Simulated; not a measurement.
# TiPd3, a composed functional: a self-consistent calculation at fixed positions

Program: an electronic-structure code (development build), plane waves with its own PAW datasets. The cell is a known structure type with other elements put in, at an estimated volume. It was generated, and needn't be a real material.

## Input

Lengths are in Å, energies in eV and positions fractional. Keys for the starting density, mixing and convergence are left out.

```yaml
crystal:
  lattice:
    - [0.0, 3.55520929, 0.0]
    - [3.55520929, 0.0, 0.0]
    - [1.77760415, 1.77760415, -4.09754494]
  atoms:
    - { symbol: Ti, position: [0.0, 0.0, 0.0] }
    - { symbol: Pd, position: [0.5, 0.5, 0.0] }
    - { symbol: Pd, position: [0.75, 0.25, 0.5] }
    - { symbol: Pd, position: [0.25, 0.75, 0.5] }
kpoints:
  mp_grid: { grid: [3, 3, 3], shift: [0, 0, 0] }
magnetization:
  spin_polarized: false
scf:
  occupations: { method: fermi_dirac }
hamiltonian:
  pseudopotentials: { kind: paw }
  xc:
    exchange: pbe
    correlation: pbe
    exx: { coeff: 0.315, omega: 0.12 }
basis:
  ecutwfc: 420
```

## Result

The hybrid ran on the mesh above. Its free energy and density were then corrected to a 6×6×5 mesh, by adding the change that a PBE run showed between the two meshes.

- Free energy: -23428.5871 eV per cell, -5857.1468 eV per atom (its zero depends on the PAW datasets)
- Valence electrons: 66
- k-points at the start of the run: 6
- Spin: not polarised

Electrons near each atom are the smooth valence density's integral over a sphere (radii in Å: Ti 1.40, Pd 1.40). The spheres may overlap, only waves up to 11 Å⁻¹ are summed, and the values aren't ionic charges.

| Atom | Electrons |
|---|---|
| Ti 1 | 11.19 |
| Pd 2 | 17.86 |
| Pd 3 | 17.89 |
| Pd 4 | 17.89 |

Long-wave Fourier components of the smooth valence density, as the integral over the cell of the density times exp(-iG·r), in electrons:

| h k l | d, Å | Re | Im |
|---|---|---|---|
| 0 0 1 | 4.098 | -5.37 | 0.00 |
| 0 1 0 | 3.261 | -4.76 | 0.00 |
| 1 0 0 | 3.261 | -4.76 | 0.00 |
| 1 0 1 | 3.261 | -4.76 | 0.00 |
| 0 1 1 | 3.261 | -4.76 | 0.00 |
| 1 1 1 | 2.514 | -3.75 | 0.00 |
| 1 -1 0 | 2.514 | -3.75 | 0.00 |
| 0 1 -1 | 2.166 | -3.13 | 0.00 |
| 1 0 2 | 2.166 | -3.13 | 0.00 |
| 1 0 -1 | 2.166 | -3.13 | 0.00 |
| 0 1 2 | 2.166 | -3.13 | 0.00 |
| 1 1 0 | 2.143 | 29.6 | 0.00 |
| 1 -1 1 | 2.143 | 29.6 | 0.00 |
| 1 -1 -1 | 2.143 | 29.6 | 0.00 |

This state isn't known to be the ground state.
